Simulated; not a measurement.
# YIr, a composed functional: a self-consistent calculation at fixed positions

Program: an electronic-structure code (development build), plane waves with its own PAW datasets. The cell is a known structure type with other elements put in, at an estimated volume. It was generated, and needn't be a real material.

## Input

Lengths are in Å, energies in eV and positions fractional. Keys for the starting density, mixing and convergence are left out.

```yaml
crystal:
  lattice:
    - [0.0, 2.568518, 2.568518]
    - [2.568518, 0.0, 2.568518]
    - [2.568518, 2.568518, 0.0]
  atoms:
    - { symbol: "Y", position: [0.0, 0.0, 0.0] }
    - { symbol: Ir, position: [0.5, 0.5, 0.5] }
kpoints:
  mp_grid: { grid: [6, 6, 6], shift: [0.0, 0.0, 0.0] }
magnetization:
  spin_polarized: false
scf:
  occupations: { method: methfessel_paxton, width: 0.0656 }
  lower_state_search: "off"
hamiltonian:
  pseudopotentials: { kind: paw }
  xc: { exchange: { slater: 0.9, rpbe: 0.1 }, correlation: lyp }
basis:
  ecutwfc: 420
```

## Result

- Free energy: -15312.7986 eV per cell, -7656.3993 eV per atom (its zero depends on the PAW datasets)
- Energy extrapolated to zero smearing: -15312.7986 eV per cell
- Valence electrons: 28
- k-points at the start of the run: 16
- Spin: not polarised

Electrons near each atom are the smooth valence density's integral over a sphere (radii in Å: Y 1.40, Ir 1.40). The spheres may overlap, only waves up to 11 Å⁻¹ are summed, and the values aren't ionic charges.

| Atom | Electrons |
|---|---|
| Y 1 | 9.72 |
| Ir 2 | 16.50 |

Long-wave Fourier components of the smooth valence density, as the integral over the cell of the density times exp(-iG·r), in electrons:

| h k l | d, Å | Re | Im |
|---|---|---|---|
| 0 0 1 | 2.966 | -4.67 | 0.00 |
| 0 1 0 | 2.966 | -4.67 | 0.00 |
| 1 0 0 | 2.966 | -4.67 | 0.00 |
| 1 1 1 | 2.966 | -4.67 | 0.00 |
| 0 1 1 | 2.568 | 12.8 | 0.00 |
| 1 0 1 | 2.568 | 12.8 | 0.00 |
| 1 1 0 | 2.568 | 12.8 | 0.00 |
| 0 1 -1 | 1.816 | 6.93 | 0.00 |
| 1 0 -1 | 1.816 | 6.93 | 0.00 |
| 1 1 2 | 1.816 | 6.93 | 0.00 |
| 1 2 1 | 1.816 | 6.93 | 0.00 |
| 1 -1 0 | 1.816 | 6.93 | 0.00 |
| 2 1 1 | 1.816 | 6.93 | 0.00 |
| 0 1 2 | 1.549 | -1.74 | 0.00 |

This state isn't known to be the ground state.
